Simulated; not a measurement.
# Cu2Te4Ga2, HSE06: a self-consistent calculation at fixed positions

Program: an electronic-structure code (development build), plane waves with its own PAW datasets. The cell is strained, with displaced atoms. It was generated, and needn't be a real material.

## Input

Lengths are in Å, energies in eV and positions fractional. Keys for the starting density, mixing and convergence are left out.

```yaml
crystal:
  lattice:
    - [0.054923, 6.208868, 0.145469]
    - [6.037212, 0.054923, -0.00512]
    - [3.051154, 2.987373, -6.020774]
  atoms:
    - { symbol: Cu, position: [0.956766, 0.987787, 0.024165] }
    - { symbol: Cu, position: [0.729472, 0.252853, 0.487465] }
    - { symbol: Te, position: [0.374184, 0.413779, 0.750217] }
    - { symbol: Te, position: [0.62773, 0.145752, 0.249532] }
    - { symbol: Te, position: [0.863067, 0.855771, 0.746014] }
    - { symbol: Te, position: [0.142805, 0.66121, 0.242833] }
    - { symbol: Ga, position: [0.474805, 0.462577, 0.021907] }
    - { symbol: Ga, position: [0.272413, 0.763944, 0.459636] }
kpoints:
  mp_grid: { grid: [2, 2, 2], shift: [0, 0, 0] }
magnetization:
  spin_polarized: false
scf:
  occupations: { method: fermi_dirac }
hamiltonian:
  pseudopotentials: { kind: paw }
  xc: hse06
basis:
  ecutwfc: 420
```

## Result

The hybrid ran on the mesh above. Its free energy and density were then corrected to a 3×4×3 mesh, by adding the change that a PBE run showed between the two meshes.

- Free energy: -48754.4490 eV per cell, -6094.3061 eV per atom (its zero depends on the PAW datasets)
- Valence electrons: 128
- k-points at the start of the run: 8
- Spin: not polarised

Electrons near each atom are the smooth valence density's integral over a sphere (radii in Å: Cu 1.40, Te 1.40, Ga 1.40). The spheres may overlap, only waves up to 11 Å⁻¹ are summed, and the values aren't ionic charges.

| Atom | Electrons |
|---|---|
| Cu 1 | 18.38 |
| Cu 2 | 18.42 |
| Te 3 | 14.24 |
| Te 4 | 14.33 |
| Te 5 | 14.11 |
| Te 6 | 14.28 |
| Ga 7 | 12.14 |
| Ga 8 | 12.12 |

Long-wave Fourier components of the smooth valence density, as the integral over the cell of the density times exp(-iG·r), in electrons:

| h k l | d, Å | Re | Im |
|---|---|---|---|
| 0 0 1 | 6.086 | 0.45 | -8.37 |
| 1 0 0 | 5.635 | 0.14 | 8.77 |
| 1 0 1 | 5.424 | 6.91 | -4.36 |
| 0 1 1 | 5.413 | 3.50 | -0.21 |
| 0 1 0 | 5.403 | 4.91 | -3.04 |
| 1 1 1 | 4.365 | -0.38 | -2.55 |
| 1 -1 0 | 4.288 | -0.35 | 0.19 |
| 1 1 0 | 3.601 | 54.7 | 50.7 |
| 1 -1 -1 | 3.563 | 53.3 | -38.5 |
| 1 1 2 | 3.495 | 45.4 | -32.7 |
| 1 0 -1 | 3.471 | 10.6 | -3.78 |
| 1 -1 1 | 3.450 | 44.2 | 45.5 |
| 0 1 2 | 3.371 | 6.50 | -12.8 |
| 0 1 -1 | 3.364 | 6.18 | 9.75 |

This state isn't known to be the ground state.
